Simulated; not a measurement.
# Tb2Cr4, PBE: a self-consistent calculation at fixed positions

Program: an electronic-structure code (development build), plane waves with its own PAW datasets. The cell is a known structure type with other elements put in, at an estimated volume. It was generated, and needn't be a real material.

## Input

Lengths are in Å, energies in eV and positions fractional. Keys for the starting density, mixing and convergence are left out.

```yaml
crystal:
  lattice:
    - [-1.98925719, 3.25811956, 3.82079475]
    - [3.97851438, 0.0, 0.0]
    - [1.98925719, 3.25811956, -3.82079475]
  atoms:
    - { symbol: Tb, position: [0.8116, 0.5616, 0.6884], spin: 6.0 }
    - { symbol: Tb, position: [0.1884, 0.4384, 0.3116], spin: 6.0 }
    - { symbol: Cr, position: [0.2117, 0.1608, 0.8901], spin: 3.0 }
    - { symbol: Cr, position: [0.6099, 0.1608, 0.2883], spin: 3.0 }
    - { symbol: Cr, position: [0.7883, 0.8392, 0.1099], spin: 3.0 }
    - { symbol: Cr, position: [0.3901, 0.8392, 0.7117], spin: 3.0 }
kpoints:
  mp_grid: { grid: [4, 5, 4], shift: [0.0, 0.0, 0.0] }
magnetization:
  spin_polarized: true
scf:
  occupations: { method: cold, width: 0.0894 }
hamiltonian:
  pseudopotentials: { kind: paw }
  xc: pbe
basis:
  ecutwfc: 420
```

## Result

- Free energy: -33394.9753 eV per cell, -5565.8292 eV per atom (its zero depends on the PAW datasets)
- Energy extrapolated to zero smearing: -33394.9734 eV per cell
- Valence electrons: 94
- k-points at the start of the run: 42 (the crystal's symmetry wasn't imposed)
- Spin: collinear
- Total spin moment of the cell: about 12.0 μB

Electrons near each atom are the smooth valence density's integral over a sphere (radii in Å: Tb 1.40, Cr 1.40). The spheres may overlap, only waves up to 11 Å⁻¹ are summed, and the values aren't ionic charges. The spin moments are the program's own, from other spheres that don't overlap.

| Atom | Electrons | Spin moment, μB |
|---|---|---|
| Tb 1 | 17.02 | 6.03 |
| Tb 2 | 17.02 | 6.00 |
| Cr 3 | 13.64 | 1.17 |
| Cr 4 | 13.64 | 1.17 |
| Cr 5 | 13.64 | -1.22 |
| Cr 6 | 13.64 | -1.22 |

Long-wave Fourier components of the smooth valence density, as its integral over the cell times exp(-iG·r), in electrons:

| h k l | d, Å | Re | Im |
|---|---|---|---|
| 0 0 1 | 4.958 | 1.07 | 0.00 |
| 1 0 0 | 4.958 | -1.06 | 0.00 |
| 1 0 -1 | 3.821 | 0.65 | -0.01 |
| 0 1 0 | 3.529 | -1.88 | 0.00 |
| 1 -1 -1 | 3.529 | -1.88 | 0.00 |
| 1 0 1 | 3.258 | 7.38 | 0.00 |
| 0 1 -1 | 2.538 | 23.3 | 0.00 |
| 1 1 0 | 2.538 | -23.3 | 0.00 |
| 1 -1 -2 | 2.538 | 23.3 | 0.00 |
| 2 -1 -1 | 2.538 | -23.3 | 0.00 |
| 0 0 2 | 2.479 | -25.3 | 0.00 |
| 2 0 0 | 2.479 | -25.3 | 0.00 |
| 0 1 2 | 2.394 | 30.7 | 0.00 |
| 1 -1 1 | 2.394 | 30.7 | 0.00 |

This state isn't known to be the ground state. An open f shell has many self-consistent states, and a run often ends in a higher one.
